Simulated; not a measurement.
# ZnRb, PBE0: a self-consistent calculation at fixed positions

Program: an electronic-structure code (development build), plane waves with its own PAW datasets. The cell is a known structure type with other elements put in, at an estimated volume. It was generated, and needn't be a real material.

## Input

Lengths are in Å, energies in eV and positions fractional. Keys for the starting density, mixing and convergence are left out.

```yaml
crystal:
  lattice:
    - [3.842692, 0.0, 0.0]
    - [0.0, 3.842692, 0.0]
    - [0.0, 0.0, 3.842692]
  atoms:
    - { symbol: Zn, position: [0.5, 0.5, 0.5] }
    - { symbol: Rb, position: [0.0, 0.0, 0.0] }
kpoints:
  mp_grid: { grid: [3, 3, 3], shift: [0, 0, 0] }
magnetization:
  spin_polarized: false
scf:
  occupations: { method: fermi_dirac }
hamiltonian:
  pseudopotentials: { kind: paw }
  xc: pbe0
basis:
  ecutwfc: 420
```

## Result

The hybrid ran on the mesh above. Its free energy and density were then corrected to a 5×5×5 mesh, by adding the change that a PBE run showed between the two meshes.

- Free energy: -6587.4136 eV per cell, -3293.7068 eV per atom (its zero depends on the PAW datasets)
- Valence electrons: 21
- k-points at the start of the run: 4
- Spin: not polarised

Electrons near each atom are the smooth valence density's integral over a sphere (radii in Å: Zn 1.40, Rb 1.40). The spheres may overlap, only waves up to 11 Å⁻¹ are summed, and the values aren't ionic charges.

| Atom | Electrons |
|---|---|
| Zn 1 | 11.04 |
| Rb 2 | 7.46 |

Long-wave Fourier components of the smooth valence density, as its integral over the cell times exp(-iG·r), in electrons:

| h k l | d, Å | Re | Im |
|---|---|---|---|
| 0 0 1 | 3.843 | -4.14 | 0.00 |
| 0 1 0 | 3.843 | -4.14 | 0.00 |
| 1 0 0 | 3.843 | -4.14 | 0.00 |
| 0 1 1 | 2.717 | 11.6 | 0.00 |
| 0 1 -1 | 2.717 | 11.6 | 0.00 |
| 1 0 1 | 2.717 | 11.6 | 0.00 |
| 1 0 -1 | 2.717 | 11.6 | 0.00 |
| 1 1 0 | 2.717 | 11.6 | 0.00 |
| 1 -1 0 | 2.717 | 11.6 | 0.00 |
| 1 1 1 | 2.219 | -4.48 | 0.00 |
| 1 1 -1 | 2.219 | -4.48 | 0.00 |
| 1 -1 1 | 2.219 | -4.48 | 0.00 |
| 1 -1 -1 | 2.219 | -4.48 | 0.00 |
| 0 0 2 | 1.921 | 7.85 | 0.00 |

This state isn't known to be the ground state.
